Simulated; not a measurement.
# F2P2Ag2, PBE: a self-consistent calculation at fixed positions

Program: an electronic-structure code (development build), plane waves with its own PAW datasets. The cell is a known structure type with other elements put in, then strained and with its atoms displaced. It was generated, and needn't be a real material.

## Input

Lengths are in Å, energies in eV and positions fractional. Keys for the starting density, mixing and convergence are left out.

```yaml
crystal:
  lattice:
    - [3.484674, 0.000843, 0.030964]
    - [0.000843, 3.477352, 0.076769]
    - [0.056086, 0.139051, 6.434352]
  atoms:
    - { symbol: F, position: [0.736592, 0.25512, 0.999951] }
    - { symbol: F, position: [0.265416, 0.760809, 0.9991] }
    - { symbol: P, position: [0.249863, 0.247339, 0.650178] }
    - { symbol: P, position: [0.755092, 0.747576, 0.358556] }
    - { symbol: Ag, position: [0.259203, 0.242192, 0.226395] }
    - { symbol: Ag, position: [0.764693, 0.743817, 0.769288] }
kpoints:
  mp_grid: { grid: [5, 5, 3], shift: [0.5, 0.0, 0.5] }
magnetization:
  spin_polarized: false
scf:
  occupations: { method: fermi_dirac }
  lower_state_search: "off"
hamiltonian:
  pseudopotentials: { kind: paw }
  xc: pbe
basis:
  ecutwfc: 420
```

## Result

- Free energy: -18304.4398 eV per cell, -3050.7400 eV per atom (its zero depends on the PAW datasets)
- Energy extrapolated to zero smearing: -18304.4150 eV per cell
- Valence electrons: 62
- k-points at the start of the run: 38
- Spin: not polarised

Electrons near each atom are the smooth valence density's integral over a sphere (radii in Å: F 0.96, P 1.39, Ag 1.40). The spheres may overlap, only waves up to 11 Å⁻¹ are summed, and the values aren't ionic charges.

| Atom | Electrons |
|---|---|
| F 1 | 6.73 |
| F 2 | 6.72 |
| P 3 | 4.24 |
| P 4 | 4.22 |
| Ag 5 | 18.19 |
| Ag 6 | 18.23 |

Long-wave Fourier components of the smooth valence density, as its integral over the cell times exp(-iG·r), in electrons:

| h k l | d, Å | Re | Im |
|---|---|---|---|
| 0 0 1 | 6.429 | 13.1 | 0.23 |
| 1 0 0 | 3.484 | -0.49 | -0.04 |
| 0 1 0 | 3.475 | 0.37 | -0.01 |
| 0 0 2 | 3.215 | -15.1 | -0.58 |
| 0 1 1 | 3.114 | -22.5 | -1.51 |
| 1 0 1 | 3.086 | -23.5 | 1.45 |
| 1 0 -1 | 3.041 | 21.4 | -2.26 |
| 0 1 -1 | 3.003 | 22.6 | 0.64 |
| 1 -1 0 | 2.461 | 13.3 | -3.01 |
| 1 1 0 | 2.460 | -13.5 | 0.13 |
| 0 1 2 | 2.413 | -7.09 | -0.33 |
| 1 0 2 | 2.384 | -8.11 | 0.39 |
| 1 0 -2 | 2.342 | 5.47 | -0.42 |
| 1 1 1 | 2.332 | 7.02 | -0.45 |

This state isn't known to be the ground state.
